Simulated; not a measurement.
# F10La3Re2, revPBE: a self-consistent calculation at fixed positions

Program: an electronic-structure code (development build), plane waves with its own PAW datasets. The cell is a known structure type with other elements put in, at an estimated volume. It was generated, and needn't be a real material.

## Input

Lengths are in Å, energies in eV and positions fractional. Keys for the starting density, mixing and convergence are left out.

```yaml
crystal:
  lattice:
    - [4.19192818, 4.17335801, 0.0]
    - [4.19192818, -4.17335801, 0.0]
    - [3.24314392, 0.0, -6.81775914]
  atoms:
    - { symbol: F, position: [0.6754, 0.6754, 0.5267] }
    - { symbol: F, position: [0.3246, 0.3246, 0.4733] }
    - { symbol: F, position: [0.9037, 0.9037, 0.7189] }
    - { symbol: F, position: [0.0963, 0.0963, 0.2811] }
    - { symbol: La, position: [0.25651, 0.74349, 0.5] }
    - { symbol: La, position: [0.74349, 0.25651, 0.5] }
    - { symbol: F, position: [0.4013, 0.8717, 0.7878] }
    - { symbol: F, position: [0.1283, 0.5987, 0.2122] }
    - { symbol: F, position: [0.5987, 0.1283, 0.2122] }
    - { symbol: F, position: [0.8717, 0.4013, 0.7878] }
    - { symbol: La, position: [0.0, 0.0, 0.0] }
    - { symbol: Re, position: [0.63546, 0.63546, 0.82572] }
    - { symbol: Re, position: [0.36454, 0.36454, 0.17428] }
    - { symbol: F, position: [0.6455, 0.6455, 0.0978] }
    - { symbol: F, position: [0.3545, 0.3545, 0.9022] }
kpoints:
  mp_grid: { grid: [3, 3, 3], shift: [0.0, 0.0, 0.0] }
magnetization:
  spin_polarized: false
scf:
  occupations: { method: fermi_dirac, width: 0.0142 }
  lower_state_search: "off"
hamiltonian:
  pseudopotentials: { kind: paw }
  xc: revpbe
basis:
  ecutwfc: 420
```

## Result

- Free energy: -48626.1153 eV per cell, -3241.7410 eV per atom (its zero depends on the PAW datasets)
- Energy extrapolated to zero smearing: -48626.1098 eV per cell
- Valence electrons: 133
- k-points at the start of the run: 10
- Spin: not polarised

Electrons near each atom are the smooth valence density's integral over a sphere (radii in Å: F 0.96, La 1.40, Re 1.40). The spheres may overlap, only waves up to 11 Å⁻¹ are summed, and the values aren't ionic charges.

| Atom | Electrons |
|---|---|
| F 1 | 6.72 |
| F 2 | 6.72 |
| F 3 | 6.77 |
| F 4 | 6.77 |
| La 5 | 8.20 |
| La 6 | 8.20 |
| F 7 | 6.76 |
| F 8 | 6.76 |
| F 9 | 6.76 |
| F 10 | 6.76 |
| La 11 | 8.13 |
| Re 12 | 14.09 |
| Re 13 | 14.09 |
| F 14 | 6.73 |
| F 15 | 6.73 |

Long-wave Fourier components of the smooth valence density, as its integral over the cell times exp(-iG·r), in electrons:

| h k l | d, Å | Re | Im |
|---|---|---|---|
| 0 0 1 | 6.818 | 4.89 | 0.00 |
| 0 1 0 | 5.608 | -14.0 | 0.00 |
| 1 0 0 | 5.608 | -14.0 | 0.00 |
| 0 1 1 | 5.222 | -23.5 | 0.00 |
| 1 0 1 | 5.222 | -23.5 | 0.00 |
| 1 -1 0 | 4.173 | 27.9 | 0.00 |
| 1 1 1 | 4.152 | 21.8 | 0.00 |
| 1 1 0 | 3.785 | 4.63 | 0.00 |
| 0 1 -1 | 3.781 | 15.0 | 0.00 |
| 1 0 -1 | 3.781 | 15.0 | 0.00 |
| 1 -1 1 | 3.559 | 14.6 | 0.00 |
| 1 -1 -1 | 3.559 | 14.6 | 0.00 |
| 0 1 2 | 3.439 | -0.88 | 0.00 |
| 1 0 2 | 3.439 | -0.88 | 0.00 |

This state isn't known to be the ground state.
